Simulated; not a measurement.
# B3N6NaSr4, r2SCAN: a self-consistent calculation at fixed positions

Program: an electronic-structure code (development build), plane waves with its own PAW datasets. The cell is strained, with displaced atoms. It was generated, and needn't be a real material.

## Input

Lengths are in Å, energies in eV and positions fractional. Keys for the starting density, mixing and convergence are left out.

```yaml
crystal:
  lattice:
    - [-3.837577, 3.810055, 3.70065]
    - [3.804462, -3.932792, 3.790272]
    - [3.871651, 3.966866, -3.823387]
  atoms:
    - { symbol: B, position: [0.00615, 0.4977, 0.510807] }
    - { symbol: B, position: [0.49143, 0.991971, 0.476277] }
    - { symbol: B, position: [0.513928, 0.510565, 0.018545] }
    - { symbol: "N", position: [0.985449, 0.329407, 0.351942] }
    - { symbol: "N", position: [0.336555, 0.038495, 0.34255] }
    - { symbol: "N", position: [0.009516, 0.671559, 0.645663] }
    - { symbol: "N", position: [0.718353, 0.024037, 0.685658] }
    - { symbol: "N", position: [0.321949, 0.326849, 0.992136] }
    - { symbol: "N", position: [0.688884, 0.681115, 0.015715] }
    - { symbol: Na, position: [0.026675, 0.004355, 0.010076] }
    - { symbol: Sr, position: [0.482158, 0.517521, 0.516526] }
    - { symbol: Sr, position: [0.540849, 0.03553, 0.017316] }
    - { symbol: Sr, position: [0.992086, 0.987325, 0.452913] }
    - { symbol: Sr, position: [0.010248, 0.505179, 0.013642] }
kpoints:
  mp_grid: { grid: [4, 4, 4], shift: [0.0, 0.5, 0.0] }
magnetization:
  spin_polarized: false
scf:
  occupations: { method: fermi_dirac }
  lower_state_search: "off"
hamiltonian:
  pseudopotentials: { kind: paw }
  xc: r2scan
basis:
  ecutwfc: 500
```

## Result

- Free energy: -18501.1475 eV per cell, -1321.5105 eV per atom (its zero depends on the PAW datasets)
- Energy extrapolated to zero smearing: -18501.1475 eV per cell
- Valence electrons: 88
- k-points at the start of the run: 32
- Spin: not polarised

Electrons near each atom are the smooth valence density's integral over a sphere (radii in Å: B 1.15, N 1.02, Na 1.40, Sr 1.40). The spheres may overlap, only waves up to 11 Å⁻¹ are summed, and the values aren't ionic charges.

| Atom | Electrons |
|---|---|
| B 1 | 5.70 |
| B 2 | 3.77 |
| B 3 | 4.67 |
| N 4 | 5.38 |
| N 5 | 5.11 |
| N 6 | 5.27 |
| N 7 | 4.82 |
| N 8 | 5.11 |
| N 9 | 5.18 |
| Na 10 | 8.45 |
| Sr 11 | 8.02 |
| Sr 12 | 8.04 |
| Sr 13 | 8.11 |
| Sr 14 | 8.02 |

Long-wave Fourier components of the smooth valence density, as its integral over the cell times exp(-iG·r), in electrons:

| h k l | d, Å | Re | Im |
|---|---|---|---|
| 0 0 1 | 5.486 | 5.27 | -3.62 |
| 0 1 -1 | 5.482 | 6.49 | 1.19 |
| 1 -1 0 | 5.439 | 6.89 | 0.59 |
| 1 0 -1 | 5.383 | 4.31 | 2.63 |
| 0 1 0 | 5.337 | 6.20 | -1.70 |
| 1 0 0 | 5.308 | 8.30 | 0.50 |
| 1 -1 1 | 3.887 | -0.04 | -2.15 |
| 1 -1 -1 | 3.838 | 2.94 | -0.33 |
| 1 1 -1 | 3.744 | 0.61 | -0.52 |
| 0 1 -2 | 3.196 | -9.44 | -3.65 |
| 1 -2 1 | 3.167 | -7.26 | -2.09 |
| 1 0 -2 | 3.162 | -4.77 | -3.49 |
| 1 1 -2 | 3.135 | -8.58 | 0.32 |
| 1 -2 0 | 3.126 | -3.44 | -4.61 |

This state isn't known to be the ground state.
